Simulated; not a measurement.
# KScSe2, PBE: a self-consistent calculation at fixed positions

Program: an electronic-structure code (development build), plane waves with its own PAW datasets. The cell is a known structure type with other elements put in, then strained and with its atoms displaced. It was generated, and needn't be a real material.

## Input

Lengths are in Å, energies in eV and positions fractional. Keys for the starting density, mixing and convergence are left out.

```yaml
crystal:
  lattice:
    - [4.115062, 0.014537, -0.03827]
    - [-2.044942, 3.612815, 0.011335]
    - [-2.122229, 1.183212, 7.43651]
  atoms:
    - { symbol: K, position: [0.986889, 0.980253, 0.041668] }
    - { symbol: Sc, position: [0.559976, 0.429847, 0.524549] }
    - { symbol: Se, position: [0.242452, 0.830109, 0.703982] }
    - { symbol: Se, position: [0.738004, 0.265348, 0.296704] }
kpoints:
  mp_grid: { grid: [5, 5, 3], shift: [0.5, 0.5, 0.0] }
magnetization:
  spin_polarized: false
scf:
  occupations: { method: fermi_dirac }
  lower_state_search: "off"
hamiltonian:
  pseudopotentials: { kind: paw }
  xc: pbe
basis:
  ecutwfc: 420
```

## Result

- Free energy: -14617.4301 eV per cell, -3654.3575 eV per atom (its zero depends on the PAW datasets)
- Energy extrapolated to zero smearing: -14617.4301 eV per cell
- Valence electrons: 52
- k-points at the start of the run: 38
- Spin: not polarised

Electrons near each atom are the smooth valence density's integral over a sphere (radii in Å: K 1.40, Sc 1.40, Se 1.40). The spheres may overlap, only waves up to 11 Å⁻¹ are summed, and the values aren't ionic charges.

| Atom | Electrons |
|---|---|
| K 1 | 7.89 |
| Sc 2 | 9.58 |
| Se 3 | 15.16 |
| Se 4 | 15.13 |

Long-wave Fourier components of the smooth valence density, as its integral over the cell times exp(-iG·r), in electrons:

| h k l | d, Å | Re | Im |
|---|---|---|---|
| 0 0 1 | 7.419 | -10.6 | -0.58 |
| 0 0 2 | 3.709 | -8.58 | -5.09 |
| 0 1 0 | 3.575 | 4.05 | -3.80 |
| 1 0 0 | 3.532 | -1.18 | 3.07 |
| 1 -1 -1 | 3.529 | 2.41 | 6.53 |
| 0 1 1 | 3.438 | -10.4 | 8.30 |
| 1 0 -1 | 3.433 | -10.6 | -1.08 |
| 1 -1 0 | 3.383 | -11.4 | -13.5 |
| 0 1 -1 | 3.040 | 28.5 | -0.25 |
| 1 -1 -2 | 3.022 | 28.9 | 6.53 |
| 1 0 1 | 2.991 | 31.4 | -2.82 |
| 1 0 -2 | 2.819 | 9.77 | 3.92 |
| 0 1 2 | 2.803 | 5.88 | -5.00 |
| 1 -1 1 | 2.764 | 10.1 | 6.96 |

This state isn't known to be the ground state.
